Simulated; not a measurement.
# Co8Pd4, PBE: a self-consistent calculation at fixed positions

Program: an electronic-structure code (development build), plane waves with its own PAW datasets. The cell is a known structure type with other elements put in, then strained and with its atoms displaced. It was generated, and needn't be a real material.

## Input

Lengths are in Å, energies in eV and positions fractional. Keys for the starting density, mixing and convergence are left out.

```yaml
crystal:
  lattice:
    - [4.933305, 0.034113, -0.001231]
    - [-2.43711, 4.159479, -0.02012]
    - [-0.001996, -0.03884, 7.880351]
  atoms:
    - { symbol: Co, position: [0.992667, 0.009822, 0.990689] }
    - { symbol: Co, position: [0.003557, 0.016531, 0.490925] }
    - { symbol: Co, position: [0.811641, 0.658399, 0.252581] }
    - { symbol: Co, position: [0.165559, 0.828131, 0.751939] }
    - { symbol: Co, position: [0.371688, 0.182473, 0.250523] }
    - { symbol: Co, position: [0.174213, 0.352469, 0.755943] }
    - { symbol: Co, position: [0.822679, 0.189669, 0.26004] }
    - { symbol: Co, position: [0.670714, 0.844325, 0.756883] }
    - { symbol: Pd, position: [0.333142, 0.688219, 0.073219] }
    - { symbol: Pd, position: [0.664254, 0.346453, 0.562806] }
    - { symbol: Pd, position: [0.346271, 0.668087, 0.431851] }
    - { symbol: Pd, position: [0.649941, 0.322702, 0.934311] }
kpoints:
  mp_grid: { grid: [4, 4, 3], shift: [0.5, 0.5, 0.5] }
magnetization:
  spin_polarized: false
scf:
  occupations: { method: fermi_dirac }
  lower_state_search: "off"
hamiltonian:
  pseudopotentials: { kind: paw }
  xc: pbe
basis:
  ecutwfc: 420
```

## Result

- Free energy: -68896.5054 eV per cell, -5741.3755 eV per atom (its zero depends on the PAW datasets)
- Energy extrapolated to zero smearing: -68895.8872 eV per cell
- Valence electrons: 208
- k-points at the start of the run: 24
- Spin: not polarised

Electrons near each atom are the smooth valence density's integral over a sphere (radii in Å: Co 1.39, Pd 1.40). The spheres may overlap, only waves up to 11 Å⁻¹ are summed, and the values aren't ionic charges.

| Atom | Electrons |
|---|---|
| Co 1 | 16.73 |
| Co 2 | 16.70 |
| Co 3 | 16.86 |
| Co 4 | 16.75 |
| Co 5 | 16.86 |
| Co 6 | 16.81 |
| Co 7 | 16.88 |
| Co 8 | 16.79 |
| Pd 9 | 17.12 |
| Pd 10 | 17.12 |
| Pd 11 | 17.14 |
| Pd 12 | 17.12 |

Long-wave Fourier components of the smooth valence density, as its integral over the cell times exp(-iG·r), in electrons:

| h k l | d, Å | Re | Im |
|---|---|---|---|
| 0 0 1 | 7.880 | -0.19 | -1.20 |
| 1 0 0 | 4.274 | 6.63 | 3.35 |
| 1 -1 0 | 4.222 | 10.5 | 0.16 |
| 0 1 0 | 4.176 | 11.5 | -2.58 |
| 0 0 2 | 3.940 | -19.8 | 8.01 |
| 1 0 -1 | 3.765 | -9.01 | -6.57 |
| 1 0 1 | 3.748 | 8.32 | 4.21 |
| 1 -1 1 | 3.728 | -9.50 | 2.58 |
| 1 -1 -1 | 3.714 | 5.80 | -3.15 |
| 0 1 -1 | 3.705 | 10.0 | -1.26 |
| 0 1 1 | 3.675 | -3.98 | 3.51 |
| 1 0 -2 | 2.905 | 2.94 | -4.03 |
| 1 0 2 | 2.889 | -1.44 | 1.13 |
| 1 -1 2 | 2.887 | -0.99 | 5.44 |

This state isn't known to be the ground state.
